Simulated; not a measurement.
# Te8Rb2Gd2, PBE: a self-consistent calculation at fixed positions

Program: an electronic-structure code (development build), plane waves with its own PAW datasets. The cell matches entry 1535173 of the Crystallography Open Database, at 0.971 times its volume per atom.

## Input

Lengths are in Å, energies in eV and positions fractional. Keys for the starting density, mixing and convergence are left out.

```yaml
crystal:
  lattice:
    - [6.791105, 0.0, 0.0]
    - [0.0, 6.791105, 0.0]
    - [0.0, 0.0, 8.911611]
  atoms:
    - { symbol: Te, position: [0.60675, 0.10675, 0.29696] }
    - { symbol: Te, position: [0.39325, 0.60675, 0.29696] }
    - { symbol: Te, position: [0.89325, 0.39325, 0.29696] }
    - { symbol: Te, position: [0.10675, 0.89325, 0.29696] }
    - { symbol: Te, position: [0.60675, 0.39325, 0.70304] }
    - { symbol: Te, position: [0.39325, 0.89325, 0.70304] }
    - { symbol: Te, position: [0.89325, 0.10675, 0.70304] }
    - { symbol: Te, position: [0.10675, 0.60675, 0.70304] }
    - { symbol: Rb, position: [0.25, 0.25, 0.0] }
    - { symbol: Rb, position: [0.75, 0.75, 0.0] }
    - { symbol: Gd, position: [0.25, 0.25, 0.5] }
    - { symbol: Gd, position: [0.75, 0.75, 0.5] }
kpoints:
  mp_grid: { grid: [3, 3, 2], shift: [0.0, 0.0, 0.0] }
magnetization:
  spin_polarized: false
scf:
  occupations: { method: fermi_dirac }
  lower_state_search: "off"
hamiltonian:
  pseudopotentials: { kind: paw }
  xc: pbe
basis:
  ecutwfc: 420
```

## Result

- Free energy: -81035.6519 eV per cell, -6752.9710 eV per atom (its zero depends on the PAW datasets)
- Energy extrapolated to zero smearing: -81034.7637 eV per cell
- Valence electrons: 182
- k-points at the start of the run: 6
- Spin: not polarised

Electrons near each atom are the smooth valence density's integral over a sphere (radii in Å: Te 1.40, Rb 1.40, Gd 1.40). The spheres may overlap, only waves up to 11 Å⁻¹ are summed, and the values aren't ionic charges.

| Atom | Electrons |
|---|---|
| Te 1 | 14.13 |
| Te 2 | 14.13 |
| Te 3 | 14.13 |
| Te 4 | 14.13 |
| Te 5 | 14.13 |
| Te 6 | 14.13 |
| Te 7 | 14.13 |
| Te 8 | 14.13 |
| Rb 9 | 7.46 |
| Rb 10 | 7.46 |
| Gd 11 | 15.82 |
| Gd 12 | 15.82 |

Long-wave Fourier components of the smooth valence density, as its integral over the cell times exp(-iG·r), in electrons:

| h k l | d, Å | Re | Im |
|---|---|---|---|
| 0 0 1 | 8.912 | -52.0 | 0.00 |
| 1 1 0 | 4.802 | -1.70 | 0.00 |
| 1 -1 0 | 4.802 | 1.70 | 0.00 |
| 0 0 2 | 4.456 | -42.1 | 0.00 |
| 1 1 1 | 4.227 | 4.16 | 0.00 |
| 1 1 -1 | 4.227 | 4.16 | 0.00 |
| 1 -1 1 | 4.227 | -4.16 | 0.00 |
| 1 -1 -1 | 4.227 | -4.16 | 0.00 |
| 0 2 0 | 3.396 | -13.7 | 0.00 |
| 2 0 0 | 3.396 | -13.7 | 0.00 |
| 1 1 2 | 3.266 | -57.3 | 0.00 |
| 1 1 -2 | 3.266 | -57.3 | 0.00 |
| 1 -1 2 | 3.266 | 57.3 | 0.00 |
| 1 -1 -2 | 3.266 | 57.3 | 0.00 |

This state isn't known to be the ground state.
